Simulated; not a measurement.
# CoSb, r2SCAN: a self-consistent calculation at fixed positions

Program: an electronic-structure code (development build), plane waves with its own PAW datasets. The cell is a known structure type with other elements put in, at an estimated volume. It was generated, and needn't be a real material.

## Input

Lengths are in Å, energies in eV and positions fractional. Keys for the starting density, mixing and convergence are left out.

```yaml
crystal:
  lattice:
    - [0.0, 2.7879524, 2.7879524]
    - [2.7879524, 0.0, 2.7879524]
    - [2.7879524, 2.7879524, 0.0]
  symmetry: { detect: false, time_reversal: true }
  atoms:
    - { symbol: Co, position: [0.0, 0.0, 0.0], spin: 4.0 }
    - { symbol: Sb, position: [0.5, 0.5, 0.5] }
kpoints:
  mp_grid: { grid: [6, 6, 6], shift: [0.0, 0.0, 0.0] }
magnetization:
  spin_polarized: true
scf:
  occupations: { method: gaussian, width: 0.0645 }
hamiltonian:
  pseudopotentials: { kind: paw }
  xc: r2scan
basis:
  ecutwfc: 500
```

## Result

- Free energy: -11629.6913 eV per cell, -5814.8457 eV per atom (its zero depends on the PAW datasets)
- Energy extrapolated to zero smearing: -11629.6891 eV per cell
- Valence electrons: 32
- k-points at the start of the run: 112
- Spin: collinear
- Total spin moment of the cell: about 1.6 μB

Electrons near each atom are the smooth valence density's integral over a sphere (radii in Å: Co 1.39, Sb 1.40). The spheres may overlap, only waves up to 11 Å⁻¹ are summed, and the values aren't ionic charges. The spin moments are the program's own, from other spheres that don't overlap.

| Atom | Electrons | Spin moment, μB |
|---|---|---|
| Co 1 | 16.19 | 1.78 |
| Sb 2 | 13.05 | -0.12 |

Long-wave Fourier components of the smooth valence density, as the integral over the cell of the density times exp(-iG·r), in electrons:

| h k l | d, Å | Re | Im |
|---|---|---|---|
| 0 0 1 | 3.219 | 3.62 | 0.00 |
| 0 1 0 | 3.219 | 3.62 | 0.00 |
| 1 0 0 | 3.219 | 3.62 | 0.00 |
| 1 1 1 | 3.219 | 3.62 | 0.00 |
| 0 1 1 | 2.788 | 20.2 | 0.00 |
| 1 0 1 | 2.788 | 20.4 | 0.00 |
| 1 1 0 | 2.788 | 20.4 | 0.00 |
| 0 1 -1 | 1.971 | 15.2 | 0.00 |
| 1 0 -1 | 1.971 | 15.2 | 0.00 |
| 1 1 2 | 1.971 | 15.2 | 0.00 |
| 1 2 1 | 1.971 | 15.2 | 0.00 |
| 1 -1 0 | 1.971 | 15.2 | 0.00 |
| 2 1 1 | 1.971 | 15.2 | 0.00 |
| 0 1 2 | 1.681 | 3.41 | 0.00 |

This state isn't known to be the ground state.
